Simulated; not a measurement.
# Co2VGa, PBE with spin-orbit coupling: a self-consistent calculation at fixed positions

Program: an electronic-structure code (development build), plane waves with its own PAW datasets. The cell is strained, with displaced atoms. It was generated, and needn't be a real material.

## Input

Lengths are in Å, energies in eV and positions fractional. Keys for the starting density, mixing and convergence are left out.

```yaml
crystal:
  lattice:
    - [-0.028527, 2.906482, 2.845574]
    - [2.929959, -0.003891, 2.820938]
    - [2.900089, 2.851977, 0.025979]
  atoms:
    - { symbol: Co, position: [0.251033, 0.241178, 0.258149] }
    - { symbol: Co, position: [0.746793, 0.766892, 0.747176] }
    - { symbol: V, position: [0.501617, 0.497886, 0.505301] }
    - { symbol: Ga, position: [0.013133, 0.010847, 0.991201] }
kpoints:
  mp_grid: { grid: [5, 5, 6], shift: [0.5, 0.0, 0.5] }
magnetization:
  noncollinear: true
  spin_orbit: true
scf:
  occupations: { method: fermi_dirac }
hamiltonian:
  pseudopotentials: { kind: paw_fr }
  xc: pbe
basis:
  ecutwfc: 420
```

## Result

- Free energy: -16949.4643 eV per cell, -4237.3661 eV per atom (its zero depends on the PAW datasets)
- Energy extrapolated to zero smearing: -16949.3663 eV per cell
- Valence electrons: 60
- k-points at the start of the run: 75
- Spin: spinor wavefunctions, with every site's spin moment under 0.01 μB

Electrons near each atom are the smooth valence density's integral over a sphere (radii in Å: Co 1.39, V 1.40, Ga 1.40). The spheres may overlap, only waves up to 11 Å⁻¹ are summed, and the values aren't ionic charges.

| Atom | Electrons |
|---|---|
| Co 1 | 17.02 |
| Co 2 | 17.02 |
| V 3 | 12.46 |
| Ga 4 | 12.58 |

Long-wave Fourier components of the smooth valence density, as the integral over the cell of the density times exp(-iG·r), in electrons:

| h k l | d, Å | Re | Im |
|---|---|---|---|
| 1 0 0 | 3.362 | 0.27 | -0.71 |
| 0 1 0 | 3.323 | 2.80 | -0.83 |
| 1 1 1 | 3.319 | -0.26 | -0.62 |
| 0 0 1 | 3.278 | -0.25 | 0.84 |
| 0 1 1 | 2.929 | -7.75 | 0.78 |
| 1 0 1 | 2.880 | -7.75 | -0.35 |
| 1 1 0 | 2.820 | -7.78 | -0.85 |
| 1 -1 0 | 2.075 | 32.6 | 0.39 |
| 1 1 2 | 2.033 | 32.0 | -1.65 |
| 2 1 1 | 2.033 | 32.0 | -2.02 |
| 1 2 1 | 2.032 | 31.8 | -2.40 |
| 1 0 -1 | 2.031 | 32.0 | -0.37 |
| 0 1 -1 | 1.997 | 31.4 | -0.75 |
| 1 -1 -1 | 1.770 | 2.44 | -0.43 |

A later search on this cell and these settings reached a state 31 meV per atom lower, so the state above isn't the ground state.
